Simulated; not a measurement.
# Ca2C2O6Li, a composed functional: a self-consistent calculation at fixed positions

Program: an electronic-structure code (development build), plane waves with its own PAW datasets. The cell is a crystal's, with a point defect. It was generated, and needn't be a real material.

## Input

Lengths are in Å, energies in eV and positions fractional. Keys for the starting density, mixing and convergence are left out.

```yaml
crystal:
  lattice:
    - [5.343494, 0.063722, 0.203002]
    - [-2.616563, 4.454155, -0.012249]
    - [0.194632, -2.873187, 5.663603]
  atoms:
    - { symbol: Ca, position: [0.991321, 0.978599, 0.996227] }
    - { symbol: Ca, position: [0.489543, 0.022899, 0.504259] }
    - { symbol: C, position: [0.229376, 0.510426, 0.758321] }
    - { symbol: C, position: [0.724401, 0.497751, 0.250883] }
    - { symbol: O, position: [0.510454, 0.506328, 0.744641] }
    - { symbol: O, position: [0.25185, 0.759078, 0.75659] }
    - { symbol: O, position: [0.013384, 0.259814, 0.75455] }
    - { symbol: O, position: [0.490785, 0.514755, 0.242699] }
    - { symbol: O, position: [0.762131, 0.258865, 0.264424] }
    - { symbol: O, position: [0.978043, 0.717821, 0.230804] }
    - { symbol: Li, position: [0.8387, 0.689426, 0.53051] }
kpoints:
  mp_grid: { grid: [4, 5, 3], shift: [0.5, 0.5, 0.5] }
magnetization:
  spin_polarized: false
scf:
  occupations: { method: fermi_dirac }
  lower_state_search: "off"
hamiltonian:
  pseudopotentials: { kind: paw }
  xc:
    exchange: { pbe: { weight: 1.0, kappa: 1.148, mu: 0.1725 } }
    correlation: pbe
total_charge: -1
basis:
  ecutwfc: 420
```

## Result

- Free energy: -7694.9132 eV per cell, -699.5376 eV per atom (its zero depends on the PAW datasets)
- Energy extrapolated to zero smearing: -7694.8424 eV per cell
- Valence electrons: 68
- k-points at the start of the run: 30
- Spin: not polarised

Electrons near each atom are the smooth valence density's integral over a sphere (radii in Å: Ca 1.40, C 1.06, O 0.95, Li 1.40). The spheres may overlap, only waves up to 11 Å⁻¹ are summed, and the values aren't ionic charges.

| Atom | Electrons |
|---|---|
| Ca 1 | 8.57 |
| Ca 2 | 8.61 |
| C 3 | 5.89 |
| C 4 | 5.79 |
| O 5 | 5.76 |
| O 6 | 6.06 |
| O 7 | 6.05 |
| O 8 | 5.94 |
| O 9 | 5.88 |
| O 10 | 5.96 |
| Li 11 | 4.10 |

Long-wave Fourier components of the smooth valence density, as its integral over the cell times exp(-iG·r), in electrons:

| h k l | d, Å | Re | Im |
|---|---|---|---|
| 0 0 1 | 5.707 | -1.70 | 0.82 |
| 1 0 0 | 4.568 | 1.40 | 2.26 |
| 1 -1 0 | 4.337 | 1.11 | -3.52 |
| 0 1 -1 | 4.295 | 0.98 | -0.40 |
| 1 -1 1 | 4.089 | -1.22 | 2.29 |
| 0 1 0 | 4.036 | -4.24 | 2.75 |
| 1 0 -1 | 3.929 | -2.47 | -2.31 |
| 1 0 1 | 3.288 | 25.8 | -1.22 |
| 1 -1 -1 | 3.044 | 22.0 | 2.13 |
| 0 1 -2 | 3.037 | 22.6 | 0.18 |
| 0 0 2 | 2.853 | -17.1 | -0.73 |
| 1 -1 2 | 2.796 | -0.71 | -4.96 |
| 0 1 1 | 2.774 | 0.13 | 2.08 |
| 2 -1 0 | 2.665 | 7.21 | 1.95 |

This state isn't known to be the ground state.
